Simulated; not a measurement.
# Mo2Cl10, r2SCAN: a self-consistent calculation at fixed positions

Program: an electronic-structure code (development build), plane waves with its own PAW datasets. The cell is a slab in vacuum. It was generated, and needn't be a real material.

## Input

Lengths are in Å, energies in eV and positions fractional. Keys for the starting density, mixing and convergence are left out.

```yaml
crystal:
  lattice:
    - [6.542821, 0.0, 0.0]
    - [2.702962, -5.457987, 0.0]
    - [0.0, 0.0, 24.72103817]
  atoms:
    - { symbol: Mo, position: [0.149393, 0.966041, 0.43367732] }
    - { symbol: Mo, position: [0.397487, 0.356093, 0.63521538] }
    - { symbol: Cl, position: [0.840883, 0.277292, 0.36652373] }
    - { symbol: Cl, position: [0.256325, 0.748027, 0.34383669] }
    - { symbol: Cl, position: [0.290879, 0.197047, 0.41048926] }
    - { symbol: Cl, position: [0.204464, 0.121984, 0.65616331] }
    - { symbol: Cl, position: [0.921049, 0.790764, 0.44077245] }
    - { symbol: Cl, position: [0.65109, 0.502145, 0.62456129] }
    - { symbol: Cl, position: [0.434932, 0.666715, 0.4747961] }
    - { symbol: Cl, position: [0.066901, 0.683126, 0.58181245] }
    - { symbol: Cl, position: [0.985887, 0.189287, 0.50603442] }
    - { symbol: Cl, position: [0.570264, 0.122029, 0.56860008] }
kpoints:
  mp_grid: { grid: [3, 4, 1], shift: [0.0, 0.0, 0.0] }
magnetization:
  spin_polarized: false
scf:
  occupations: { method: fermi_dirac }
  lower_state_search: "off"
hamiltonian:
  pseudopotentials: { kind: paw }
  xc: r2scan
efield:
  axis: 3
  dipole_correction: true
basis:
  ecutwfc: 500
```

## Result

- Free energy: -20777.8608 eV per cell, -1731.4884 eV per atom (its zero depends on the PAW datasets)
- Energy extrapolated to zero smearing: -20777.7077 eV per cell
- Valence electrons: 98
- k-points at the start of the run: 7
- Spin: not polarised

Electrons near each atom are the smooth valence density's integral over a sphere (radii in Å: Mo 1.40, Cl 1.28). The spheres may overlap, only waves up to 11 Å⁻¹ are summed, and the values aren't ionic charges.

| Atom | Electrons |
|---|---|
| Mo 1 | 12.99 |
| Mo 2 | 12.61 |
| Cl 3 | 6.10 |
| Cl 4 | 6.11 |
| Cl 5 | 6.34 |
| Cl 6 | 6.20 |
| Cl 7 | 6.27 |
| Cl 8 | 6.25 |
| Cl 9 | 6.25 |
| Cl 10 | 6.10 |
| Cl 11 | 6.27 |
| Cl 12 | 6.31 |

Long-wave Fourier components of the smooth valence density, as the integral over the cell of the density times exp(-iG·r), in electrons:

| h k l | d, Å | Re | Im |
|---|---|---|---|
| 0 0 1 | 24.721 | -77.4 | 3.68 |
| 0 0 2 | 12.361 | 30.2 | -2.06 |
| 0 0 3 | 8.240 | 12.8 | -5.62 |
| 0 0 4 | 6.180 | -29.0 | 15.0 |
| 1 0 0 | 5.863 | 3.10 | -22.4 |
| 1 0 1 | 5.705 | -5.13 | 4.03 |
| 1 0 -1 | 5.705 | -4.02 | 28.6 |
| 0 1 0 | 5.458 | 5.70 | -9.16 |
| 1 1 0 | 5.351 | 17.1 | -2.41 |
| 0 1 1 | 5.330 | 3.67 | -4.50 |
| 0 1 -1 | 5.330 | -17.2 | 14.8 |
| 1 0 2 | 5.297 | 11.2 | 14.5 |
| 1 0 -2 | 5.297 | 4.17 | -20.8 |
| 1 1 1 | 5.230 | -23.8 | -6.85 |

This state isn't known to be the ground state.
